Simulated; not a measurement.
# N4Ta3O4, a composed functional: a self-consistent calculation at fixed positions

Program: an electronic-structure code (development build), plane waves with its own PAW datasets. The system is an isolated atom, molecule or cluster in a periodic box.

## Input

Lengths are in Å, energies in eV and positions fractional. Keys for the starting density, mixing and convergence are left out.

```yaml
crystal:
  lattice:
    - [15.835776, 0.0, 0.0]
    - [0.0, 15.408032, 0.0]
    - [0.0, 0.0, 16.953716]
  atoms:
    - { symbol: "N", position: [0.535695097, 0.464275664, 0.500868911] }
    - { symbol: Ta, position: [0.556945041, 0.383506699, 0.412391568] }
    - { symbol: O, position: [0.676976841, 0.409575014, 0.418898149] }
    - { symbol: Ta, position: [0.511871387, 0.544431799, 0.589755239] }
    - { symbol: O, position: [0.396314699, 0.519621251, 0.582032133] }
    - { symbol: O, position: [0.629411486, 0.571105113, 0.596075664] }
    - { symbol: "N", position: [0.51372785, 0.502526775, 0.698277223] }
    - { symbol: O, position: [0.441508373, 0.357976186, 0.405427145] }
    - { symbol: Ta, position: [0.323023159, 0.331990629, 0.398043841] }
    - { symbol: "N", position: [0.556494305, 0.427174489, 0.301722777] }
    - { symbol: "N", position: [0.487598553, 0.668009371, 0.567930831] }
kpoints:
  mp_grid: { grid: [1, 1, 1], shift: [0.0, 0.0, 0.0] }
magnetization:
  spin_polarized: true
scf:
  occupations: { method: fermi_dirac }
hamiltonian:
  pseudopotentials: { kind: paw }
  xc: { exchange: { pbe: 0.23, rpw86: 0.77 }, correlation: vwn5 }
basis:
  ecutwfc: 420
```

## Result

- Free energy: -34100.5360 eV per cell, -3100.0487 eV per atom (its zero depends on the PAW datasets)
- Energy extrapolated to zero smearing: -34100.4079 eV per cell
- Valence electrons: 83
- k-points at the start of the run: 1
- Spin: collinear
- Total spin moment of the cell: about 6.6 μB

Electrons near each atom are the smooth valence density's integral over a sphere (radii in Å: N 1.02, Ta 1.40, O 0.95). The spheres may overlap, only waves up to 11 Å⁻¹ are summed, and the values aren't ionic charges. The spin moments are the program's own, from other spheres that don't overlap.

| Atom | Electrons | Spin moment, μB |
|---|---|---|
| N 1 | 4.78 | 0.72 |
| Ta 2 | 11.79 | -0.09 |
| O 3 | 5.46 | 0.53 |
| Ta 4 | 12.17 | -0.04 |
| O 5 | 5.51 | 0.60 |
| O 6 | 5.46 | 0.70 |
| N 7 | 4.44 | 1.27 |
| O 8 | 5.79 | 0.06 |
| Ta 9 | 10.83 | -0.44 |
| N 10 | 4.44 | 1.05 |
| N 11 | 4.41 | 1.36 |

Long-wave Fourier components of the smooth valence density, as its integral over the cell times exp(-iG·r), in electrons:

| h k l | d, Å | Re | Im |
|---|---|---|---|
| 0 0 1 | 16.954 | -64.2 | -4.89 |
| 1 0 0 | 15.836 | -66.2 | 1.31 |
| 0 1 0 | 15.408 | -64.4 | -18.7 |
| 1 0 1 | 11.573 | 48.3 | -0.60 |
| 1 0 -1 | 11.573 | 53.1 | -0.66 |
| 0 1 1 | 11.402 | 27.3 | 12.9 |
| 0 1 -1 | 11.402 | 71.2 | 14.8 |
| 1 1 0 | 11.043 | 47.3 | 5.62 |
| 1 -1 0 | 11.043 | 58.3 | -16.0 |
| 1 1 1 | 9.253 | -19.6 | 1.19 |
| 1 1 -1 | 9.253 | -51.5 | -9.08 |
| 1 -1 1 | 9.253 | -60.7 | 12.7 |
| 1 -1 -1 | 9.253 | -27.6 | 9.93 |
| 0 0 2 | 8.477 | 24.0 | 6.78 |

This state isn't known to be the ground state.
